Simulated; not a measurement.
# TaCuN2, PBE with spin-orbit coupling: a self-consistent calculation at fixed positions

Program: an electronic-structure code (development build), plane waves with its own PAW datasets. The cell matches entry 4030363 of the Crystallography Open Database, at 1.015 times its volume per atom.

## Input

Lengths are in Å, energies in eV and positions fractional. Keys for the starting density, mixing and convergence are left out.

```yaml
crystal:
  lattice:
    - [3.151937, 0.0, 0.0]
    - [-1.575968, 2.729662, 0.0]
    - [0.0, -1.819771, 5.842209]
  atoms:
    - { symbol: Ta, position: [0.5, 0.0, 0.5] }
    - { symbol: Cu, position: [0.0, 0.0, 0.0] }
    - { symbol: "N", position: [0.119, 0.238, 0.357] }
    - { symbol: "N", position: [0.881, 0.762, 0.643] }
kpoints:
  mp_grid: { grid: [7, 7, 3], shift: [0.0, 0.0, 0.0] }
magnetization:
  noncollinear: true
  spin_orbit: true
scf:
  occupations: { method: fermi_dirac }
hamiltonian:
  pseudopotentials: { kind: paw_fr }
  xc: pbe
basis:
  ecutwfc: 420
```

## Result

- Free energy: -17349.0273 eV per cell, -4337.2568 eV per atom (its zero depends on the PAW datasets)
- Energy extrapolated to zero smearing: -17349.0271 eV per cell
- Valence electrons: 42
- k-points at the start of the run: 147 (the crystal's symmetry wasn't imposed)
- Spin: spinor wavefunctions, with every site's spin moment under 0.01 μB

Electrons near each atom are the smooth valence density's integral over a sphere (radii in Å: Ta 1.40, Cu 1.40, N 1.02). The spheres may overlap, only waves up to 11 Å⁻¹ are summed, and the values aren't ionic charges.

| Atom | Electrons |
|---|---|
| Ta 1 | 12.13 |
| Cu 2 | 18.33 |
| N 3 | 5.20 |
| N 4 | 5.20 |

Long-wave Fourier components of the smooth valence density, as its integral over the cell times exp(-iG·r), in electrons:

| h k l | d, Å | Re | Im |
|---|---|---|---|
| 0 0 1 | 5.842 | 1.32 | 0.00 |
| 0 0 2 | 2.921 | 19.2 | 0.00 |
| 0 1 -1 | 2.697 | 12.8 | 0.00 |
| 1 0 0 | 2.697 | 12.8 | 0.00 |
| 1 -1 0 | 2.697 | 12.8 | 0.00 |
| 0 1 0 | 2.606 | 19.4 | 0.00 |
| 1 0 -1 | 2.606 | 19.4 | 0.00 |
| 1 -1 1 | 2.606 | 19.4 | 0.00 |
| 0 1 -2 | 2.317 | 12.0 | 0.00 |
| 1 0 1 | 2.317 | 12.0 | 0.00 |
| 1 -1 -1 | 2.317 | 12.0 | 0.00 |
| 0 1 1 | 2.154 | 4.03 | 0.00 |
| 1 0 -2 | 2.154 | 4.03 | 0.00 |
| 1 -1 2 | 2.154 | 4.03 | 0.00 |

This state isn't known to be the ground state.
